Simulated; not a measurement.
# O4Zr2, PBE: a self-consistent calculation at fixed positions

Program: an electronic-structure code (development build), plane waves with its own PAW datasets. The cell is strained, with displaced atoms. It was generated, and needn't be a real material.

## Input

Lengths are in Å, energies in eV and positions fractional. Keys for the starting density, mixing and convergence are left out.

```yaml
crystal:
  lattice:
    - [3.69828673, 0.0073218, 0.03109116]
    - [0.0073218, 3.67302622, -0.01387662]
    - [0.04485674, -0.02002047, 5.29071065]
  atoms:
    - { symbol: O, position: [0.995036, 0.50644143, 0.05084738] }
    - { symbol: O, position: [0.99477739, 0.49521352, 0.55054785] }
    - { symbol: O, position: [0.50595435, 0.00469317, 0.4532954] }
    - { symbol: O, position: [0.48865071, 0.00252719, 0.95459393] }
    - { symbol: Zr, position: [0.99327817, 0.00647254, 0.99942148] }
    - { symbol: Zr, position: [0.50118369, 0.5048429, 0.49319536] }
kpoints:
  mp_grid: { grid: [5, 5, 4], shift: [0.0, 0.0, 0.0] }
magnetization:
  spin_polarized: false
scf:
  occupations: { method: tetrahedron }
  lower_state_search: "off"
hamiltonian:
  pseudopotentials: { kind: paw }
  xc: pbe
basis:
  ecutwfc: 420
```

## Result

- Free energy: -10640.7978 eV per cell, -1773.4663 eV per atom (its zero depends on the PAW datasets)
- Valence electrons: 48
- k-points at the start of the run: 51
- Spin: not polarised

Electrons near each atom are the smooth valence density's integral over a sphere (radii in Å: O 0.95, Zr 1.40). The spheres may overlap, only waves up to 11 Å⁻¹ are summed, and the values aren't ionic charges.

| Atom | Electrons |
|---|---|
| O 1 | 5.94 |
| O 2 | 5.92 |
| O 3 | 5.95 |
| O 4 | 5.93 |
| Zr 5 | 11.46 |
| Zr 6 | 11.45 |

Long-wave Fourier components of the smooth valence density, as its integral over the cell times exp(-iG·r), in electrons:

| h k l | d, Å | Re | Im |
|---|---|---|---|
| 0 0 1 | 5.290 | 0.02 | -0.41 |
| 1 0 0 | 3.698 | 0.00 | 0.52 |
| 0 1 0 | 3.673 | 0.01 | -0.25 |
| 1 0 1 | 3.055 | 12.2 | 0.03 |
| 0 1 -1 | 3.028 | 11.8 | -0.31 |
| 1 0 -1 | 3.007 | 11.7 | -0.59 |
| 0 1 1 | 3.006 | 11.9 | 0.19 |
| 0 0 2 | 2.645 | 24.4 | 0.09 |
| 1 1 0 | 2.611 | -6.67 | -0.36 |
| 1 -1 0 | 2.601 | -6.68 | -0.12 |
| 1 -1 1 | 2.350 | 0.03 | -0.46 |
| 1 1 1 | 2.348 | 0.20 | -0.14 |
| 1 1 -1 | 2.336 | -0.22 | 0.11 |
| 1 -1 -1 | 2.318 | -0.02 | -0.20 |

This state isn't known to be the ground state.
